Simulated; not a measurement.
# Zn2CuAs2O8, r2SCAN: a self-consistent calculation at fixed positions

Program: an electronic-structure code (development build), plane waves with its own PAW datasets. The cell is a slab in vacuum. It was generated, and needn't be a real material.

## Input

Lengths are in Å, energies in eV and positions fractional. Keys for the starting density, mixing and convergence are left out.

```yaml
crystal:
  lattice:
    - [5.269577, 0.0, 0.0]
    - [0.274806, 6.884057, 0.0]
    - [0.0, 0.0, 13.525317]
  atoms:
    - { symbol: Zn, position: [0.942528, 0.998124, 0.25029] }
    - { symbol: Zn, position: [0.675325, 0.737382, 0.077818] }
    - { symbol: Cu, position: [0.325386, 0.365682, 0.166633] }
    - { symbol: As, position: [0.822875, 0.232495, 0.042801] }
    - { symbol: As, position: [0.809244, 0.503325, 0.289238] }
    - { symbol: O, position: [0.117421, 0.313524, 0.042224] }
    - { symbol: O, position: [0.492246, 0.415225, 0.292507] }
    - { symbol: O, position: [0.749932, 0.030574, 0.115295] }
    - { symbol: O, position: [0.857247, 0.705157, 0.215517] }
    - { symbol: O, position: [0.346195, 0.961957, 0.257097] }
    - { symbol: O, position: [0.25032, 0.799594, 0.083562] }
    - { symbol: O, position: [0.6588, 0.479959, 0.100444] }
    - { symbol: O, position: [0.978577, 0.288611, 0.249528] }
kpoints:
  mp_grid: { grid: [4, 3, 1], shift: [0.5, 0.5, 0.0] }
magnetization:
  spin_polarized: false
scf:
  occupations: { method: fermi_dirac }
  lower_state_search: "off"
hamiltonian:
  pseudopotentials: { kind: paw }
  xc: r2scan
basis:
  ecutwfc: 500
```

## Result

- Free energy: -27543.6872 eV per cell, -2118.7452 eV per atom (its zero depends on the PAW datasets)
- Energy extrapolated to zero smearing: -27543.5176 eV per cell
- Valence electrons: 121
- k-points at the start of the run: 6
- Spin: not polarised

Electrons near each atom are the smooth valence density's integral over a sphere (radii in Å: Zn 1.40, Cu 1.40, As 1.40, O 0.95). The spheres may overlap, only waves up to 11 Å⁻¹ are summed, and the values aren't ionic charges.

| Atom | Electrons |
|---|---|
| Zn 1 | 11.10 |
| Zn 2 | 11.39 |
| Cu 3 | 18.30 |
| As 4 | 15.12 |
| As 5 | 15.16 |
| O 6 | 5.73 |
| O 7 | 5.62 |
| O 8 | 5.71 |
| O 9 | 5.72 |
| O 10 | 5.27 |
| O 11 | 5.25 |
| O 12 | 5.65 |
| O 13 | 5.69 |

Long-wave Fourier components of the smooth valence density, as its integral over the cell times exp(-iG·r), in electrons:

| h k l | d, Å | Re | Im |
|---|---|---|---|
| 0 0 1 | 13.525 | 49.7 | -86.7 |
| 0 1 0 | 6.884 | -16.7 | -18.7 |
| 0 0 2 | 6.763 | -25.3 | -42.9 |
| 0 1 1 | 6.135 | -13.0 | 3.83 |
| 0 1 -1 | 6.135 | 8.53 | -23.4 |
| 1 0 0 | 5.265 | 8.52 | 21.5 |
| 1 0 1 | 4.907 | 11.7 | 2.95 |
| 1 0 -1 | 4.907 | -11.4 | 15.0 |
| 0 1 2 | 4.824 | 1.42 | 2.28 |
| 0 1 -2 | 4.824 | 11.5 | -1.49 |
| 0 0 3 | 4.508 | 1.36 | 0.19 |
| 1 1 0 | 4.265 | 3.15 | -9.10 |
| 1 0 2 | 4.155 | -4.99 | 10.1 |
| 1 0 -2 | 4.155 | -5.48 | -1.38 |

This state isn't known to be the ground state.
